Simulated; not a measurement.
# C8S2Cd2, PBE: a self-consistent calculation at fixed positions

Program: an electronic-structure code (development build), plane waves with its own PAW datasets. The cell is a known structure type with other elements put in, then strained and with its atoms displaced. It was generated, and needn't be a real material.

## Input

Lengths are in Å, energies in eV and positions fractional. Keys for the starting density, mixing and convergence are left out.

```yaml
crystal:
  lattice:
    - [4.641336, 0.023241, 0.051166]
    - [0.023344, 4.801631, 0.003007]
    - [0.071418, 0.004178, 6.687072]
  atoms:
    - { symbol: C, position: [0.361668, 0.664221, 0.999283] }
    - { symbol: C, position: [0.63175, 0.170386, 0.498725] }
    - { symbol: S, position: [0.670285, 0.723197, 0.994479] }
    - { symbol: S, position: [0.33868, 0.223501, 0.498319] }
    - { symbol: C, position: [0.693956, 0.042449, 0.001977] }
    - { symbol: C, position: [0.294884, 0.536222, 0.493857] }
    - { symbol: Cd, position: [0.137894, 0.25708, 0.998282] }
    - { symbol: Cd, position: [0.866655, 0.738765, 0.500454] }
    - { symbol: C, position: [0.797814, 0.58959, 0.172367] }
    - { symbol: C, position: [0.797439, 0.603053, 0.820512] }
    - { symbol: C, position: [0.193196, 0.104718, 0.673388] }
    - { symbol: C, position: [0.201262, 0.111264, 0.323084] }
kpoints:
  mp_grid: { grid: [4, 4, 3], shift: [0.0, 0.0, 0.5] }
magnetization:
  spin_polarized: false
scf:
  occupations: { method: methfessel_paxton, width: 0.1473 }
  lower_state_search: "off"
hamiltonian:
  pseudopotentials: { kind: paw }
  xc: pbe
basis:
  ecutwfc: 420
```

## Result

- Free energy: -20278.7190 eV per cell, -1689.8933 eV per atom (its zero depends on the PAW datasets)
- Energy extrapolated to zero smearing: -20278.7168 eV per cell
- Valence electrons: 84
- k-points at the start of the run: 26
- Spin: not polarised

Electrons near each atom are the smooth valence density's integral over a sphere (radii in Å: C 1.06, S 1.32, Cd 1.40). The spheres may overlap, only waves up to 11 Å⁻¹ are summed, and the values aren't ionic charges.

| Atom | Electrons |
|---|---|
| C 1 | 4.05 |
| C 2 | 4.23 |
| S 3 | 9.01 |
| S 4 | 9.27 |
| C 5 | 3.86 |
| C 6 | 3.94 |
| Cd 7 | 18.85 |
| Cd 8 | 18.83 |
| C 9 | 4.01 |
| C 10 | 4.19 |
| C 11 | 4.06 |
| C 12 | 4.07 |

Long-wave Fourier components of the smooth valence density, as its integral over the cell times exp(-iG·r), in electrons:

| h k l | d, Å | Re | Im |
|---|---|---|---|
| 0 0 1 | 6.686 | -0.06 | 0.23 |
| 0 1 0 | 4.801 | -2.35 | -0.64 |
| 1 0 0 | 4.640 | 15.4 | -0.25 |
| 0 1 1 | 3.902 | -2.67 | -17.0 |
| 0 1 -1 | 3.898 | -1.91 | -17.3 |
| 1 0 1 | 3.852 | -0.57 | -10.8 |
| 1 0 -1 | 3.774 | -0.09 | -11.4 |
| 1 1 0 | 3.353 | -29.2 | -1.90 |
| 0 0 2 | 3.343 | 38.7 | 0.51 |
| 1 -1 0 | 3.320 | 26.6 | -2.80 |
| 1 1 1 | 3.017 | -0.11 | -21.0 |
| 1 -1 1 | 2.991 | -0.06 | 23.1 |
| 1 1 -1 | 2.978 | -0.53 | -20.4 |
| 1 -1 -1 | 2.957 | -0.01 | 22.1 |

This state isn't known to be the ground state.
